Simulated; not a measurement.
# BaTiO3, B3LYP: a self-consistent calculation at fixed positions

Program: an electronic-structure code (development build), plane waves with its own PAW datasets. The cell matches entry 1507756 of the Crystallography Open Database, at 0.986 times its volume per atom.

## Input

Lengths are in Å, energies in eV and positions fractional. Keys for the starting density, mixing and convergence are left out.

```yaml
crystal:
  lattice:
    - [3.98148001, 0.0, 0.0]
    - [0.0, 3.98148001, 0.0]
    - [0.0, 0.0, 3.99850126]
  atoms:
    - { symbol: Ba, position: [0.0, 0.0, 0.0] }
    - { symbol: Ti, position: [0.5, 0.5, 0.482] }
    - { symbol: O, position: [0.5, 0.5, 0.016] }
    - { symbol: O, position: [0.5, 0.0, 0.515] }
    - { symbol: O, position: [0.0, 0.5, 0.515] }
kpoints:
  mp_grid: { grid: [3, 3, 3], shift: [0, 0, 0] }
magnetization:
  spin_polarized: false
scf:
  occupations: { method: cold, width: 0.0189 }
hamiltonian:
  pseudopotentials: { kind: paw }
  xc: b3lyp
basis:
  ecutwfc: 420
```

## Result

The hybrid ran on the mesh above. Its free energy and density were then corrected to a 5×5×5 mesh, by adding the change that a BLYP run showed between the two meshes.

- Free energy: -10187.4068 eV per cell, -2037.4814 eV per atom (its zero depends on the PAW datasets)
- Valence electrons: 40
- k-points at the start of the run: 6
- Spin: not polarised

Electrons near each atom are the smooth valence density's integral over a sphere (radii in Å: Ba 1.40, Ti 1.40, O 0.95). The spheres may overlap, only waves up to 11 Å⁻¹ are summed, and the values aren't ionic charges.

| Atom | Electrons |
|---|---|
| Ba 1 | 7.44 |
| Ti 2 | 11.74 |
| O 3 | 5.78 |
| O 4 | 5.77 |
| O 5 | 5.77 |

Long-wave Fourier components of the smooth valence density, as its integral over the cell times exp(-iG·r), in electrons:

| h k l | d, Å | Re | Im |
|---|---|---|---|
| 0 0 1 | 3.998 | -8.44 | -0.53 |
| 0 1 0 | 3.982 | -8.49 | 0.00 |
| 1 0 0 | 3.982 | -8.49 | 0.00 |
| 0 1 1 | 2.821 | 5.41 | 1.23 |
| 0 1 -1 | 2.821 | 5.41 | -1.23 |
| 1 0 1 | 2.821 | 5.41 | 1.23 |
| 1 0 -1 | 2.821 | 5.41 | -1.23 |
| 1 1 0 | 2.815 | 5.40 | 0.00 |
| 1 -1 0 | 2.815 | 5.40 | 0.00 |
| 1 1 1 | 2.302 | 7.14 | -1.71 |
| 1 1 -1 | 2.302 | 7.14 | 1.71 |
| 1 -1 1 | 2.302 | 7.14 | -1.71 |
| 1 -1 -1 | 2.302 | 7.14 | 1.71 |
| 0 0 2 | 1.999 | 14.6 | -0.73 |

This state isn't known to be the ground state.
